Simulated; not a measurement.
# Li8Br8, a composed functional: a self-consistent calculation at fixed positions

Program: an electronic-structure code (development build), plane waves with its own PAW datasets. The cell is a slab in vacuum. It was generated, and needn't be a real material.

## Input

Lengths are in Å, energies in eV and positions fractional. Keys for the starting density, mixing and convergence are left out.

```yaml
crystal:
  lattice:
    - [10.121108, 0.0, 0.0]
    - [0.032129, -9.480962, 0.0]
    - [0.0, 0.0, 16.670054]
  atoms:
    - { symbol: Li, position: [0.590101, 0.76585, 0.057829] }
    - { symbol: Li, position: [0.749945, 0.450871, 0.178877] }
    - { symbol: Li, position: [0.090867, 0.244477, 0.05686] }
    - { symbol: Li, position: [0.265533, 0.625646, 0.195669] }
    - { symbol: Li, position: [0.925164, 0.766411, 0.072851] }
    - { symbol: Li, position: [0.432488, 0.294245, 0.05841] }
    - { symbol: Li, position: [0.24728, 0.947316, 0.178014] }
    - { symbol: Li, position: [0.749128, 0.08177, 0.195364] }
    - { symbol: Br, position: [0.917595, 0.315988, 0.172513] }
    - { symbol: Br, position: [0.246337, 0.067016, 0.063316] }
    - { symbol: Br, position: [0.440941, 0.783249, 0.186014] }
    - { symbol: Br, position: [0.751852, 0.935882, 0.064459] }
    - { symbol: Br, position: [0.561579, 0.301749, 0.171042] }
    - { symbol: Br, position: [0.032464, 0.80231, 0.168369] }
    - { symbol: Br, position: [0.737938, 0.574201, 0.06849] }
    - { symbol: Br, position: [0.249801, 0.4151, 0.059063] }
kpoints:
  mp_grid: { grid: [2, 2, 1], shift: [0.0, 0.5, 0.0] }
magnetization:
  spin_polarized: false
scf:
  occupations: { method: fermi_dirac }
  lower_state_search: "off"
hamiltonian:
  pseudopotentials: { kind: paw }
  xc: { exchange: { b88: 0.59, slater: 0.41 }, correlation: pbesol }
basis:
  ecutwfc: 420
```

## Result

- Free energy: -23593.1820 eV per cell, -1474.5739 eV per atom (its zero depends on the PAW datasets)
- Energy extrapolated to zero smearing: -23593.1820 eV per cell
- Valence electrons: 80
- k-points at the start of the run: 2
- Spin: not polarised

Electrons near each atom are the smooth valence density's integral over a sphere (radii in Å: Li 1.40, Br 1.40). The spheres may overlap, only waves up to 11 Å⁻¹ are summed, and the values aren't ionic charges.

| Atom | Electrons |
|---|---|
| Li 1 | 2.82 |
| Li 2 | 3.38 |
| Li 3 | 2.86 |
| Li 4 | 2.48 |
| Li 5 | 3.34 |
| Li 6 | 2.98 |
| Li 7 | 2.85 |
| Li 8 | 2.33 |
| Br 9 | 6.14 |
| Br 10 | 6.16 |
| Br 11 | 6.12 |
| Br 12 | 6.15 |
| Br 13 | 6.13 |
| Br 14 | 6.19 |
| Br 15 | 6.17 |
| Br 16 | 6.17 |

Long-wave Fourier components of the smooth valence density, as its integral over the cell times exp(-iG·r), in electrons:

| h k l | d, Å | Re | Im |
|---|---|---|---|
| 0 0 1 | 16.670 | 53.0 | -50.1 |
| 1 0 0 | 10.121 | -0.58 | 2.15 |
| 0 1 0 | 9.481 | -0.51 | 0.54 |
| 1 0 1 | 8.651 | 2.38 | 1.44 |
| 1 0 -1 | 8.651 | -2.13 | 0.46 |
| 0 0 2 | 8.335 | 3.18 | -54.1 |
| 0 1 1 | 8.241 | 1.14 | 0.01 |
| 0 1 -1 | 8.241 | -1.41 | -1.11 |
| 1 1 0 | 6.931 | -0.80 | -3.01 |
| 1 -1 0 | 6.908 | 4.66 | -3.90 |
| 1 0 2 | 6.434 | 3.16 | -2.03 |
| 1 0 -2 | 6.434 | -1.85 | -0.94 |
| 1 1 1 | 6.400 | -10.0 | -7.26 |
| 1 1 -1 | 6.400 | -4.04 | 5.54 |

This state isn't known to be the ground state.
